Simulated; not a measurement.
# Ni2Sc2O8, a composed functional: a self-consistent calculation at fixed positions

Program: an electronic-structure code (development build), plane waves with its own PAW datasets. The cell is a known structure type with other elements put in, at an estimated volume. It was generated, and needn't be a real material.

## Input

Lengths are in Å, energies in eV and positions fractional. Keys for the starting density, mixing and convergence are left out.

```yaml
crystal:
  lattice:
    - [-3.34992562, 3.34992562, 3.02951495]
    - [3.34992562, -3.34992562, 3.02951495]
    - [3.34992562, 3.34992562, -3.02951495]
  atoms:
    - { symbol: Ni, position: [0.625, 0.375, 0.25] }
    - { symbol: Ni, position: [0.375, 0.625, 0.75] }
    - { symbol: Sc, position: [0.125, 0.875, 0.25] }
    - { symbol: Sc, position: [0.875, 0.125, 0.75] }
    - { symbol: O, position: [0.8038, 0.7467, 0.4429] }
    - { symbol: O, position: [0.7467, 0.8038, 0.9429] }
    - { symbol: O, position: [0.8038, 0.3609, 0.0571] }
    - { symbol: O, position: [0.3609, 0.8038, 0.5571] }
    - { symbol: O, position: [0.1962, 0.6391, 0.9429] }
    - { symbol: O, position: [0.2533, 0.1962, 0.0571] }
    - { symbol: O, position: [0.1962, 0.2533, 0.5571] }
    - { symbol: O, position: [0.6391, 0.1962, 0.4429] }
kpoints:
  mp_grid: { grid: [4, 4, 4], shift: [0.0, 0.0, 0.0] }
magnetization:
  spin_polarized: false
scf:
  occupations: { method: fermi_dirac }
  lower_state_search: "off"
hamiltonian:
  pseudopotentials: { kind: paw }
  xc: { exchange: { slater: 0.75, rpw86: 0.25 }, correlation: lda }
basis:
  ecutwfc: 420
```

## Result

- Free energy: -20322.3281 eV per cell, -1693.5273 eV per atom (its zero depends on the PAW datasets)
- Energy extrapolated to zero smearing: -20322.1907 eV per cell
- Valence electrons: 106
- k-points at the start of the run: 13
- Spin: not polarised

Electrons near each atom are the smooth valence density's integral over a sphere (radii in Å: Ni 1.38, Sc 1.40, O 0.95). The spheres may overlap, only waves up to 11 Å⁻¹ are summed, and the values aren't ionic charges.

| Atom | Electrons |
|---|---|
| Ni 1 | 20.09 |
| Ni 2 | 20.09 |
| Sc 3 | 9.89 |
| Sc 4 | 9.89 |
| O 5 | 5.65 |
| O 6 | 5.65 |
| O 7 | 5.65 |
| O 8 | 5.65 |
| O 9 | 5.65 |
| O 10 | 5.65 |
| O 11 | 5.65 |
| O 12 | 5.65 |

Long-wave Fourier components of the smooth valence density, as its integral over the cell times exp(-iG·r), in electrons:

| h k l | d, Å | Re | Im |
|---|---|---|---|
| 1 0 -1 | 4.494 | -10.2 | 0.00 |
| 0 1 0 | 4.494 | -10.2 | 0.00 |
| 0 1 -1 | 4.494 | 10.2 | 0.00 |
| 1 0 0 | 4.494 | -10.2 | 0.00 |
| 1 -1 -1 | 3.350 | 46.0 | 0.00 |
| 1 -1 1 | 3.350 | -46.0 | 0.00 |
| 0 1 1 | 2.686 | -19.2 | 0.00 |
| 0 1 -2 | 2.686 | 19.2 | 0.00 |
| 1 0 1 | 2.686 | 19.2 | 0.00 |
| 1 0 -2 | 2.686 | 19.2 | 0.00 |
| 1 -2 0 | 2.686 | 19.2 | 0.00 |
| 1 -2 1 | 2.686 | 19.2 | 0.00 |
| 2 -1 0 | 2.686 | 19.2 | 0.00 |
| 2 -1 -1 | 2.686 | -19.2 | 0.00 |

This state isn't known to be the ground state.
